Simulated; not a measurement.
# Re4Si2O8, revPBE: a self-consistent calculation at fixed positions

Program: an electronic-structure code (development build), plane waves with its own PAW datasets. The cell is a known structure type with other elements put in, then strained and with its atoms displaced. It was generated, and needn't be a real material.

## Input

Lengths are in Å, energies in eV and positions fractional. Keys for the starting density, mixing and convergence are left out.

```yaml
crystal:
  lattice:
    - [-3.020246, -0.044751, 5.118374]
    - [2.888902, -0.047138, 5.040257]
    - [2.952237, 5.863384, -0.092578]
  atoms:
    - { symbol: Re, position: [0.483437, 0.492796, 0.250223] }
    - { symbol: Re, position: [0.766259, 0.775569, 0.249999] }
    - { symbol: Re, position: [0.516669, 0.531295, 0.740727] }
    - { symbol: Re, position: [0.235359, 0.230142, 0.747748] }
    - { symbol: Si, position: [0.129066, 0.117072, 0.247228] }
    - { symbol: Si, position: [0.872216, 0.883936, 0.750624] }
    - { symbol: O, position: [0.320683, 0.143137, 0.100669] }
    - { symbol: O, position: [0.136836, 0.324433, 0.406702] }
    - { symbol: O, position: [0.257796, 0.78321, 0.409378] }
    - { symbol: O, position: [0.759532, 0.27417, 0.097132] }
    - { symbol: O, position: [0.679658, 0.865085, 0.901053] }
    - { symbol: O, position: [0.862508, 0.672227, 0.591338] }
    - { symbol: O, position: [0.73895, 0.222673, 0.597345] }
    - { symbol: O, position: [0.207793, 0.751407, 0.900602] }
kpoints:
  mp_grid: { grid: [4, 4, 3], shift: [0.0, 0.0, 0.5] }
magnetization:
  spin_polarized: false
scf:
  occupations: { method: fermi_dirac }
  lower_state_search: "off"
hamiltonian:
  pseudopotentials: { kind: paw }
  xc: revpbe
basis:
  ecutwfc: 420
```

## Result

- Free energy: -49324.3622 eV per cell, -3523.1687 eV per atom (its zero depends on the PAW datasets)
- Energy extrapolated to zero smearing: -49324.1290 eV per cell
- Valence electrons: 116
- k-points at the start of the run: 26
- Spin: not polarised

Electrons near each atom are the smooth valence density's integral over a sphere (radii in Å: Re 1.40, Si 1.40, O 0.95). The spheres may overlap, only waves up to 11 Å⁻¹ are summed, and the values aren't ionic charges.

| Atom | Electrons |
|---|---|
| Re 1 | 13.46 |
| Re 2 | 13.49 |
| Re 3 | 13.46 |
| Re 4 | 13.47 |
| Si 5 | 5.69 |
| Si 6 | 6.04 |
| O 7 | 5.77 |
| O 8 | 5.77 |
| O 9 | 5.84 |
| O 10 | 5.73 |
| O 11 | 5.78 |
| O 12 | 5.76 |
| O 13 | 5.81 |
| O 14 | 5.79 |

Long-wave Fourier components of the smooth valence density, as its integral over the cell times exp(-iG·r), in electrons:

| h k l | d, Å | Re | Im |
|---|---|---|---|
| 0 0 1 | 5.864 | -1.33 | 0.14 |
| 1 1 0 | 5.077 | 0.17 | -0.93 |
| 1 0 -1 | 4.742 | -14.4 | -0.09 |
| 1 0 0 | 4.713 | -14.2 | 0.17 |
| 0 1 0 | 4.655 | -13.1 | 1.44 |
| 0 1 1 | 4.621 | 14.7 | 0.17 |
| 1 1 -1 | 3.873 | -0.62 | 0.86 |
| 1 1 1 | 3.804 | 0.14 | 0.68 |
| 1 0 -2 | 3.130 | 0.43 | -2.01 |
| 0 1 -1 | 3.106 | 1.76 | -0.40 |
| 1 0 1 | 3.105 | -0.42 | 0.76 |
| 0 1 2 | 3.076 | -2.35 | 1.02 |
| 1 -1 -1 | 2.954 | -0.15 | -0.65 |
| 0 0 2 | 2.932 | -21.7 | -1.22 |

This state isn't known to be the ground state.
